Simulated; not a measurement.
# AgAu2, PBE: a self-consistent calculation at fixed positions

Program: an electronic-structure code (development build), plane waves with its own PAW datasets. The cell is a known structure type with other elements put in, then strained and with its atoms displaced. It was generated, and needn't be a real material.

## Input

Lengths are in Å, energies in eV and positions fractional. Keys for the starting density, mixing and convergence are left out.

```yaml
crystal:
  lattice:
    - [-0.027229, 3.489437, 0.028029]
    - [3.480409, -0.027229, -0.040418]
    - [1.778222, 1.695298, -4.484327]
  atoms:
    - { symbol: Ag, position: [0.01214, 0.989195, 0.987304] }
    - { symbol: Au, position: [0.330649, 0.327605, 0.301088] }
    - { symbol: Au, position: [0.654269, 0.638776, 0.692901] }
kpoints:
  mp_grid: { grid: [6, 6, 4], shift: [0.5, 0.0, 0.5] }
magnetization:
  spin_polarized: false
scf:
  occupations: { method: fermi_dirac }
  lower_state_search: "off"
hamiltonian:
  pseudopotentials: { kind: paw }
  xc: pbe
basis:
  ecutwfc: 420
```

## Result

- Free energy: -33889.0829 eV per cell, -11296.3610 eV per atom (its zero depends on the PAW datasets)
- Energy extrapolated to zero smearing: -33889.0670 eV per cell
- Valence electrons: 57
- k-points at the start of the run: 72
- Spin: not polarised

Electrons near each atom are the smooth valence density's integral over a sphere (radii in Å: Ag 1.40, Au 1.40). The spheres may overlap, only waves up to 11 Å⁻¹ are summed, and the values aren't ionic charges.

| Atom | Electrons |
|---|---|
| Ag 1 | 18.12 |
| Au 2 | 17.79 |
| Au 3 | 17.81 |

Long-wave Fourier components of the smooth valence density, as its integral over the cell times exp(-iG·r), in electrons:

| h k l | d, Å | Re | Im |
|---|---|---|---|
| 0 0 1 | 4.477 | 5.49 | 1.05 |
| 0 1 1 | 3.269 | -1.63 | 0.11 |
| 1 0 0 | 3.268 | 0.12 | -1.65 |
| 1 0 1 | 3.233 | -2.31 | -0.99 |
| 0 1 0 | 3.218 | -0.60 | -0.57 |
| 1 -1 0 | 2.483 | 29.8 | -2.66 |
| 1 1 1 | 2.445 | 29.1 | 3.97 |
| 0 1 2 | 2.292 | 26.0 | 4.60 |
| 1 0 -1 | 2.286 | 26.6 | -1.05 |
| 1 0 2 | 2.251 | 25.6 | 2.16 |
| 0 1 -1 | 2.240 | 25.9 | 1.30 |
| 0 0 2 | 2.238 | -3.60 | 1.04 |
| 1 -1 -1 | 2.197 | 3.17 | -1.63 |
| 1 1 2 | 2.150 | 5.16 | 0.62 |

This state isn't known to be the ground state.
